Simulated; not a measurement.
# O2C2N2H8, r2SCAN: a self-consistent calculation at fixed positions

Program: an electronic-structure code (development build), plane waves with its own PAW datasets. The system is an isolated atom, molecule or cluster in a periodic box.

## Input

Lengths are in Å, energies in eV and positions fractional. Keys for the starting density, mixing and convergence are left out.

```yaml
crystal:
  lattice:
    - [14.970447, 0.0, 0.0]
    - [0.0, 15.089322, 0.0]
    - [0.0, 0.0, 13.443348]
  atoms:
    - { symbol: O, position: [0.399472557, 0.485859009, 0.461786152] }
    - { symbol: C, position: [0.439330282, 0.403910124, 0.481203704] }
    - { symbol: "N", position: [0.369369826, 0.515529976, 0.544617727] }
    - { symbol: "N", position: [0.410594394, 0.586826569, 0.568514457] }
    - { symbol: O, position: [0.527436649, 0.421501269, 0.531969554] }
    - { symbol: C, position: [0.58560955, 0.460625189, 0.46693086] }
    - { symbol: H, position: [0.455952798, 0.373649124, 0.415738069] }
    - { symbol: H, position: [0.398578499, 0.36106136, 0.521191948] }
    - { symbol: H, position: [0.363928416, 0.481799267, 0.594731094] }
    - { symbol: H, position: [0.475886252, 0.567480244, 0.570998646] }
    - { symbol: H, position: [0.405822857, 0.63893864, 0.506458288] }
    - { symbol: H, position: [0.553650273, 0.526252645, 0.438445886] }
    - { symbol: H, position: [0.598650627, 0.418221511, 0.405268906] }
    - { symbol: H, position: [0.636071584, 0.479391081, 0.505771215] }
kpoints:
  mp_grid: { grid: [1, 1, 1], shift: [0.0, 0.0, 0.0] }
magnetization:
  spin_polarized: false
scf:
  occupations: { method: fermi_dirac, width: 0.0343 }
  lower_state_search: "off"
hamiltonian:
  pseudopotentials: { kind: paw }
  xc: r2scan
basis:
  ecutwfc: 500
```

## Result

- Free energy: -2531.5646 eV per cell, -180.8260 eV per atom (its zero depends on the PAW datasets)
- Energy extrapolated to zero smearing: -2531.5646 eV per cell
- Valence electrons: 38
- k-points at the start of the run: 1
- Spin: not polarised

Electrons near each atom are the smooth valence density's integral over a sphere (radii in Å: O 0.95, C 1.06, N 1.02, H 0.66). The spheres may overlap, only waves up to 11 Å⁻¹ are summed, and the values aren't ionic charges.

| Atom | Electrons |
|---|---|
| O 1 | 6.21 |
| C 2 | 4.95 |
| N 3 | 6.44 |
| N 4 | 5.72 |
| O 5 | 5.97 |
| C 6 | 5.02 |
| H 7 | 0.99 |
| H 8 | 0.96 |
| H 9 | 1.36 |
| H 10 | 0.98 |
| H 11 | 0.77 |
| H 12 | 0.81 |
| H 13 | 0.92 |
| H 14 | 1.07 |

Long-wave Fourier components of the smooth valence density, as its integral over the cell times exp(-iG·r), in electrons:

| h k l | d, Å | Re | Im |
|---|---|---|---|
| 0 1 0 | 15.089 | -33.9 | -4.22 |
| 1 0 0 | 14.970 | -31.6 | -8.84 |
| 0 0 1 | 13.443 | -35.4 | 1.77 |
| 1 1 0 | 10.627 | 29.7 | 12.0 |
| 1 -1 0 | 10.627 | 26.3 | 3.74 |
| 0 1 1 | 10.038 | 29.8 | 2.69 |
| 0 1 -1 | 10.038 | 33.4 | 5.65 |
| 1 0 1 | 10.002 | 31.6 | 6.85 |
| 1 0 -1 | 10.002 | 27.4 | 9.48 |
| 1 1 1 | 8.337 | -28.1 | -9.41 |
| 1 1 -1 | 8.337 | -27.3 | -13.1 |
| 1 -1 1 | 8.337 | -28.0 | -2.94 |
| 1 -1 -1 | 8.337 | -21.3 | -3.48 |
| 0 2 0 | 7.545 | 23.5 | 6.86 |

This state isn't known to be the ground state.
